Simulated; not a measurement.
# KYbGa2, PBE: a self-consistent calculation at fixed positions

Program: an electronic-structure code (development build), plane waves with its own PAW datasets. The cell is a known structure type with other elements put in, at an estimated volume. It was generated, and needn't be a real material.

## Input

Lengths are in Å, energies in eV and positions fractional. Keys for the starting density, mixing and convergence are left out.

```yaml
crystal:
  lattice:
    - [1.957111, 3.389816, 0.0]
    - [-1.957111, 3.389816, 0.0]
    - [-1.957111, 1.129936, 7.203532]
  atoms:
    - { symbol: K, position: [0.5, 0.0, 0.5] }
    - { symbol: Yb, position: [0.0, 0.0, 0.0] }
    - { symbol: Ga, position: [0.2653, 0.4694, 0.7959] }
    - { symbol: Ga, position: [0.7347, 0.5306, 0.2041] }
kpoints:
  mp_grid: { grid: [5, 6, 3], shift: [0.5, 0.0, 0.5] }
magnetization:
  spin_polarized: false
scf:
  occupations: { method: fermi_dirac, width: 0.0922 }
  lower_state_search: "off"
hamiltonian:
  pseudopotentials: { kind: paw }
  xc: pbe
basis:
  ecutwfc: 420
```

## Result

- Free energy: -22897.2883 eV per cell, -5724.3221 eV per atom (its zero depends on the PAW datasets)
- Energy extrapolated to zero smearing: -22897.2384 eV per cell
- Valence electrons: 59
- k-points at the start of the run: 46
- Spin: not polarised

Electrons near each atom are the smooth valence density's integral over a sphere (radii in Å: K 1.40, Yb 1.40, Ga 1.40). The spheres may overlap, only waves up to 11 Å⁻¹ are summed, and the values aren't ionic charges.

| Atom | Electrons |
|---|---|
| K 1 | 7.96 |
| Yb 2 | 22.28 |
| Ga 3 | 12.04 |
| Ga 4 | 12.04 |

Long-wave Fourier components of the smooth valence density, as its integral over the cell times exp(-iG·r), in electrons:

| h k l | d, Å | Re | Im |
|---|---|---|---|
| 0 0 1 | 7.204 | 21.1 | 0.00 |
| 0 0 2 | 3.602 | 7.23 | 0.00 |
| 0 1 1 | 3.349 | 10.0 | 0.00 |
| 1 0 0 | 3.349 | 10.0 | 0.00 |
| 1 1 0 | 3.349 | 10.0 | 0.00 |
| 0 1 0 | 3.234 | 4.00 | 0.00 |
| 1 0 -1 | 3.234 | 3.99 | 0.00 |
| 1 1 1 | 3.234 | 3.99 | 0.00 |
| 1 1 -1 | 2.871 | 37.1 | 0.00 |
| 0 1 2 | 2.871 | 37.1 | 0.00 |
| 1 0 1 | 2.871 | 37.1 | 0.00 |
| 0 1 -1 | 2.667 | 2.88 | 0.00 |
| 1 1 2 | 2.667 | 2.88 | 0.00 |
| 1 0 -2 | 2.667 | 2.88 | 0.00 |

This state isn't known to be the ground state.
